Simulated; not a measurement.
# V2Li2Yb4, PBE +U: a self-consistent calculation at fixed positions

Program: an electronic-structure code (development build), plane waves with its own PAW datasets. The cell is a known structure type with other elements put in, at an estimated volume. It was generated, and needn't be a real material.

## Input

Lengths are in Å, energies in eV and positions fractional. Keys for the starting density, mixing and convergence are left out.

```yaml
crystal:
  lattice:
    - [3.66831588, 0.0, 0.0]
    - [-1.83415794, 3.17685888, 0.0]
    - [-3.66831588, 2.11790525, 11.57990125]
  atoms:
    - { symbol: V, position: [0.0, 0.0, 0.0] }
    - { symbol: V, position: [0.0, 0.0, 0.5] }
    - { symbol: Li, position: [0.5, 0.5, 0.25] }
    - { symbol: Li, position: [0.5, 0.5, 0.75] }
    - { symbol: Yb, position: [0.25, 0.75, 0.375] }
    - { symbol: Yb, position: [0.25, 0.75, 0.875] }
    - { symbol: Yb, position: [0.75, 0.25, 0.125] }
    - { symbol: Yb, position: [0.75, 0.25, 0.625] }
kpoints:
  mp_grid: { grid: [6, 6, 2], shift: [0.0, 0.0, 0.0] }
magnetization:
  spin_polarized: true
scf:
  occupations: { method: fermi_dirac }
hamiltonian:
  pseudopotentials: { kind: paw }
  xc: pbe
  hubbard:
    projectors: all-electron-ortho-atomic
    sites:
      - { species: V, l: d, u_eff: 6.57 }
      - { species: Yb, l: f, u_eff: 4.94 }
basis:
  ecutwfc: 420
```

## Result

- Free energy: -61392.4847 eV per cell, -7674.0606 eV per atom (its zero depends on the PAW datasets)
- Energy extrapolated to zero smearing: -61392.4085 eV per cell
- Valence electrons: 128
- k-points at the start of the run: 26
- Spin: collinear
- Total spin moment of the cell: about 8.2 μB

Electrons near each atom are the smooth valence density's integral over a sphere (radii in Å: V 1.40, Li 1.40, Yb 1.40). The spheres may overlap, only waves up to 11 Å⁻¹ are summed, and the values aren't ionic charges. The spin moments are the program's own, from other spheres that don't overlap.

| Atom | Electrons | Spin moment, μB |
|---|---|---|
| V 1 | 12.59 | 3.18 |
| V 2 | 12.59 | 3.18 |
| Li 3 | 3.20 | -0.08 |
| Li 4 | 3.20 | -0.08 |
| Yb 5 | 22.54 | 0.10 |
| Yb 6 | 22.54 | 0.10 |
| Yb 7 | 22.54 | 0.10 |
| Yb 8 | 22.54 | 0.10 |

Long-wave Fourier components of the smooth valence density, as its integral over the cell times exp(-iG·r), in electrons:

| h k l | d, Å | Re | Im |
|---|---|---|---|
| 0 0 2 | 5.790 | 17.8 | 0.00 |
| 1 0 0 | 3.125 | 13.7 | 0.00 |
| 1 -1 -2 | 3.125 | 13.7 | 0.00 |
| 0 1 0 | 3.125 | 13.7 | 0.00 |
| 1 0 -2 | 2.983 | -45.3 | 0.00 |
| 1 -1 0 | 2.983 | -45.3 | 0.00 |
| 0 1 2 | 2.983 | -45.3 | 0.00 |
| 0 0 4 | 2.895 | -44.6 | 0.00 |
| 1 0 2 | 2.564 | 77.6 | 0.00 |
| 1 -1 -4 | 2.564 | 77.6 | 0.00 |
| 0 1 -2 | 2.564 | 77.6 | 0.00 |
| 1 0 -4 | 2.344 | 10.8 | 0.00 |
| 1 -1 2 | 2.344 | 10.8 | 0.00 |
| 0 1 4 | 2.344 | 10.8 | 0.00 |

This state isn't known to be the ground state.
